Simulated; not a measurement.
# Tm2BiO2, r2SCAN: a self-consistent calculation at fixed positions

Program: an electronic-structure code (development build), plane waves with its own PAW datasets. The cell is a known structure type with other elements put in, then strained and with its atoms displaced. It was generated, and needn't be a real material.

## Input

Lengths are in Å, energies in eV and positions fractional. Keys for the starting density, mixing and convergence are left out.

```yaml
crystal:
  lattice:
    - [0.053264, 3.83411, 0.003059]
    - [3.837626, 0.053264, -0.006376]
    - [1.956301, 1.93848, -6.577398]
  atoms:
    - { symbol: Tm, position: [0.378483, 0.366751, 0.319136] }
    - { symbol: Tm, position: [0.655399, 0.629207, 0.70831] }
    - { symbol: Bi, position: [0.989446, 0.974662, 0.02455] }
    - { symbol: O, position: [0.276576, 0.730207, 0.509001] }
    - { symbol: O, position: [0.739125, 0.26566, 0.528666] }
kpoints:
  mp_grid: { grid: [5, 5, 3], shift: [0.0, 0.0, 0.0] }
magnetization:
  spin_polarized: false
scf:
  occupations: { method: fermi_dirac }
  lower_state_search: standard
hamiltonian:
  pseudopotentials: { kind: paw }
  xc: r2scan
basis:
  ecutwfc: 500
```

## Result

- Free energy: -39398.6046 eV per cell, -7879.7209 eV per atom (its zero depends on the PAW datasets)
- Energy extrapolated to zero smearing: -39398.2988 eV per cell
- Valence electrons: 73
- k-points at the start of the run: 38
- Spin: not polarised

Electrons near each atom are the smooth valence density's integral over a sphere (radii in Å: Tm 1.40, Bi 1.40, O 0.95). The spheres may overlap, only waves up to 11 Å⁻¹ are summed, and the values aren't ionic charges.

| Atom | Electrons |
|---|---|
| Tm 1 | 20.92 |
| Tm 2 | 20.95 |
| Bi 3 | 12.93 |
| O 4 | 5.69 |
| O 5 | 5.70 |

Long-wave Fourier components of the smooth valence density, as its integral over the cell times exp(-iG·r), in electrons:

| h k l | d, Å | Re | Im |
|---|---|---|---|
| 0 0 1 | 6.576 | -12.8 | 0.60 |
| 0 1 1 | 3.686 | -4.57 | 1.06 |
| 1 0 0 | 3.682 | -13.9 | 3.09 |
| 0 1 0 | 3.680 | -15.3 | 1.22 |
| 1 0 1 | 3.678 | -6.89 | 2.40 |
| 0 0 2 | 3.288 | -7.41 | -0.54 |
| 0 1 2 | 2.892 | 35.6 | -5.52 |
| 1 0 -1 | 2.888 | 37.8 | 1.18 |
| 1 0 2 | 2.883 | 36.5 | -10.2 |
| 0 1 -1 | 2.882 | 35.8 | 5.17 |
| 1 1 1 | 2.750 | 27.3 | -3.39 |
| 1 -1 0 | 2.675 | 27.7 | -3.61 |
| 1 1 2 | 2.538 | -0.70 | 1.33 |
| 1 1 0 | 2.536 | 10.7 | 1.46 |

This state isn't known to be the ground state.
